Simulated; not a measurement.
# C4Pt2Rb4, PBE: a self-consistent calculation at fixed positions

Program: an electronic-structure code (development build), plane waves with its own PAW datasets. The cell is strained, with displaced atoms. It was generated, and needn't be a real material.

## Input

Lengths are in Å, energies in eV and positions fractional. Keys for the starting density, mixing and convergence are left out.

```yaml
crystal:
  lattice:
    - [5.366967, 0.030651, 0.012549]
    - [-2.644727, 4.619613, 5.1559]
    - [2.66915, -4.555982, 5.111821]
  atoms:
    - { symbol: C, position: [0.039887, 0.195869, 0.169525] }
    - { symbol: C, position: [0.012811, 0.688153, 0.669271] }
    - { symbol: C, position: [0.008639, 0.334962, 0.311057] }
    - { symbol: C, position: [0.994138, 0.796355, 0.812084] }
    - { symbol: Pt, position: [0.031711, 0.986918, 0.968947] }
    - { symbol: Pt, position: [0.008541, 0.495062, 0.504273] }
    - { symbol: Rb, position: [0.336829, 0.954113, 0.297996] }
    - { symbol: Rb, position: [0.346813, 0.494059, 0.813967] }
    - { symbol: Rb, position: [0.714149, 0.544996, 0.204654] }
    - { symbol: Rb, position: [0.67377, 0.026639, 0.702295] }
kpoints:
  mp_grid: { grid: [4, 3, 3], shift: [0.0, 0.0, 0.5] }
magnetization:
  spin_polarized: false
scf:
  occupations: { method: fermi_dirac }
  lower_state_search: "off"
hamiltonian:
  pseudopotentials: { kind: paw }
  xc: pbe
basis:
  ecutwfc: 420
```

## Result

- Free energy: -39117.9013 eV per cell, -3911.7901 eV per atom (its zero depends on the PAW datasets)
- Energy extrapolated to zero smearing: -39117.9002 eV per cell
- Valence electrons: 88
- k-points at the start of the run: 19
- Spin: not polarised

Electrons near each atom are the smooth valence density's integral over a sphere (radii in Å: C 1.06, Pt 1.40, Rb 1.40). The spheres may overlap, only waves up to 11 Å⁻¹ are summed, and the values aren't ionic charges.

| Atom | Electrons |
|---|---|
| C 1 | 3.85 |
| C 2 | 4.44 |
| C 3 | 4.15 |
| C 4 | 4.51 |
| Pt 5 | 17.41 |
| Pt 6 | 17.65 |
| Rb 7 | 7.48 |
| Rb 8 | 7.49 |
| Rb 9 | 7.50 |
| Rb 10 | 7.49 |

Long-wave Fourier components of the smooth valence density, as its integral over the cell times exp(-iG·r), in electrons:

| h k l | d, Å | Re | Im |
|---|---|---|---|
| 0 1 0 | 6.896 | -1.14 | 3.77 |
| 0 0 1 | 6.812 | 0.33 | 3.31 |
| 0 1 1 | 5.133 | 17.3 | 4.21 |
| 1 0 1 | 4.765 | -0.54 | -0.91 |
| 1 -1 0 | 4.747 | -2.21 | -2.93 |
| 1 0 0 | 4.660 | 30.7 | -3.64 |
| 1 -1 1 | 4.613 | 28.2 | -1.38 |
| 0 1 -1 | 4.603 | 29.6 | -1.86 |
| 1 1 1 | 3.468 | 0.87 | 3.49 |
| 0 2 0 | 3.448 | 34.5 | 1.81 |
| 1 -2 0 | 3.435 | 1.94 | -4.50 |
| 1 -1 -1 | 3.433 | 34.8 | -6.41 |
| 1 0 2 | 3.428 | 33.8 | -2.16 |
| 0 0 2 | 3.406 | 1.16 | 4.03 |

This state isn't known to be the ground state.
